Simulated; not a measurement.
# FeP, ωPBEh: a self-consistent calculation at fixed positions

Program: an electronic-structure code (development build), plane waves with its own PAW datasets. The cell is a known structure type with other elements put in, then strained and with its atoms displaced. It was generated, and needn't be a real material.

## Input

Lengths are in Å, energies in eV and positions fractional. Keys for the starting density, mixing and convergence are left out.

```yaml
crystal:
  lattice:
    - [-0.048235, 2.439492, 2.445625]
    - [2.403999, -0.020885, 2.418275]
    - [2.423286, 2.431429, -0.040172]
  atoms:
    - { symbol: Fe, position: [0.430624, 0.493947, 0.545995], spin: 4.0 }
    - { symbol: P, position: [0.962644, 0.025764, 0.998597], spin: 0.0 }
kpoints:
  mp_grid: { grid: [6, 6, 6], shift: [0, 0, 0] }
magnetization:
  spin_polarized: true
scf:
  occupations: { method: fermi_dirac }
hamiltonian:
  pseudopotentials: { kind: paw }
  xc: wpbeh
basis:
  ecutwfc: 420
```

## Result

- Free energy: -5236.2958 eV per cell, -2618.1479 eV per atom (its zero depends on the PAW datasets)
- Energy extrapolated to zero smearing: -5236.2890 eV per cell
- Valence electrons: 21
- k-points at the start of the run: 112
- Spin: collinear
- Total spin moment of the cell: about 2.9 μB

Electrons near each atom are the smooth valence density's integral over a sphere (radii in Å: Fe 1.40, P 1.39). The spheres may overlap, only waves up to 11 Å⁻¹ are summed, and the values aren't ionic charges. The spin moments are the program's own, from other spheres that don't overlap.

| Atom | Electrons | Spin moment, μB |
|---|---|---|
| Fe 1 | 15.60 | 3.00 |
| P 2 | 4.77 | -0.15 |

Long-wave Fourier components of the smooth valence density, as its integral over the cell times exp(-iG·r), in electrons:

| h k l | d, Å | Re | Im |
|---|---|---|---|
| 1 0 0 | 2.856 | -8.47 | -4.33 |
| 0 0 1 | 2.843 | -8.94 | 3.19 |
| 0 1 0 | 2.813 | -9.45 | -0.69 |
| 1 1 1 | 2.781 | -9.15 | -1.89 |
| 1 1 0 | 2.451 | 9.76 | 4.62 |
| 1 0 1 | 2.446 | 10.8 | 1.69 |
| 0 1 1 | 2.437 | 10.6 | -2.62 |
| 1 0 -1 | 1.753 | 5.46 | 4.83 |
| 1 -1 0 | 1.737 | 6.82 | 2.87 |
| 0 1 -1 | 1.736 | 6.82 | 2.31 |
| 2 1 1 | 1.727 | 5.81 | 4.16 |
| 1 1 2 | 1.716 | 6.92 | -0.73 |
| 1 2 1 | 1.705 | 6.85 | 1.56 |
| 1 1 -1 | 1.489 | -4.46 | -4.07 |

This state isn't known to be the ground state.
